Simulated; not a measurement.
# La2Au2Ge2, a composed functional: a self-consistent calculation at fixed positions

Program: an electronic-structure code (development build), plane waves with its own PAW datasets. The cell is a crystal's, with a point defect. It was generated, and needn't be a real material.

## Input

Lengths are in Å, energies in eV and positions fractional. Keys for the starting density, mixing and convergence are left out.

```yaml
crystal:
  lattice:
    - [4.403675, 0.002219, 0.033884]
    - [-2.199916, 3.684665, -0.028328]
    - [0.061971, -0.024046, 8.160768]
  atoms:
    - { symbol: La, position: [0.99407, 0.987361, 0.002792] }
    - { symbol: Au, position: [0.993431, 0.007341, 0.506497] }
    - { symbol: Au, position: [0.323086, 0.662384, 0.248937] }
    - { symbol: La, position: [0.676597, 0.330432, 0.746897] }
    - { symbol: Ge, position: [0.328802, 0.657586, 0.785704] }
    - { symbol: Ge, position: [0.670613, 0.342496, 0.282628] }
kpoints:
  mp_grid: { grid: [5, 5, 3], shift: [0.0, 0.5, 0.0] }
magnetization:
  spin_polarized: false
scf:
  occupations: { method: fermi_dirac }
  lower_state_search: "off"
hamiltonian:
  pseudopotentials: { kind: paw }
  xc:
    exchange: { pbe: { weight: 1.0, kappa: 1.275, mu: 0.1345 } }
    correlation: { pbe: { weight: 1.0, beta: 0.0311 } }
basis:
  ecutwfc: 420
```

## Result

- Free energy: -46994.7349 eV per cell, -7832.4558 eV per atom (its zero depends on the PAW datasets)
- Energy extrapolated to zero smearing: -46994.6638 eV per cell
- Valence electrons: 88
- k-points at the start of the run: 38
- Spin: not polarised

Electrons near each atom are the smooth valence density's integral over a sphere (radii in Å: La 1.40, Au 1.40, Ge 1.40). The spheres may overlap, only waves up to 11 Å⁻¹ are summed, and the values aren't ionic charges.

| Atom | Electrons |
|---|---|
| La 1 | 8.34 |
| Au 2 | 17.74 |
| Au 3 | 18.02 |
| La 4 | 8.76 |
| Ge 5 | 13.61 |
| Ge 6 | 13.04 |

Long-wave Fourier components of the smooth valence density, as the integral over the cell of the density times exp(-iG·r), in electrons:

| h k l | d, Å | Re | Im |
|---|---|---|---|
| 0 0 1 | 8.160 | -8.15 | -7.69 |
| 0 0 2 | 4.080 | -20.6 | 7.45 |
| 1 0 0 | 3.782 | 0.44 | -6.76 |
| 1 -1 0 | 3.778 | -1.48 | 8.20 |
| 0 1 0 | 3.686 | -2.54 | 6.82 |
| 1 -1 1 | 3.450 | -11.1 | 7.23 |
| 1 0 1 | 3.445 | -6.49 | -0.38 |
| 1 0 -1 | 3.418 | -10.0 | -8.46 |
| 1 -1 -1 | 3.408 | -5.28 | -1.79 |
| 0 1 -1 | 3.367 | -6.56 | -0.03 |
| 0 1 1 | 3.351 | -9.92 | 9.61 |
| 1 -1 2 | 2.795 | 30.0 | -9.92 |
| 1 0 2 | 2.788 | 29.1 | 2.56 |
| 1 0 -2 | 2.760 | 28.1 | 11.6 |

This state isn't known to be the ground state.
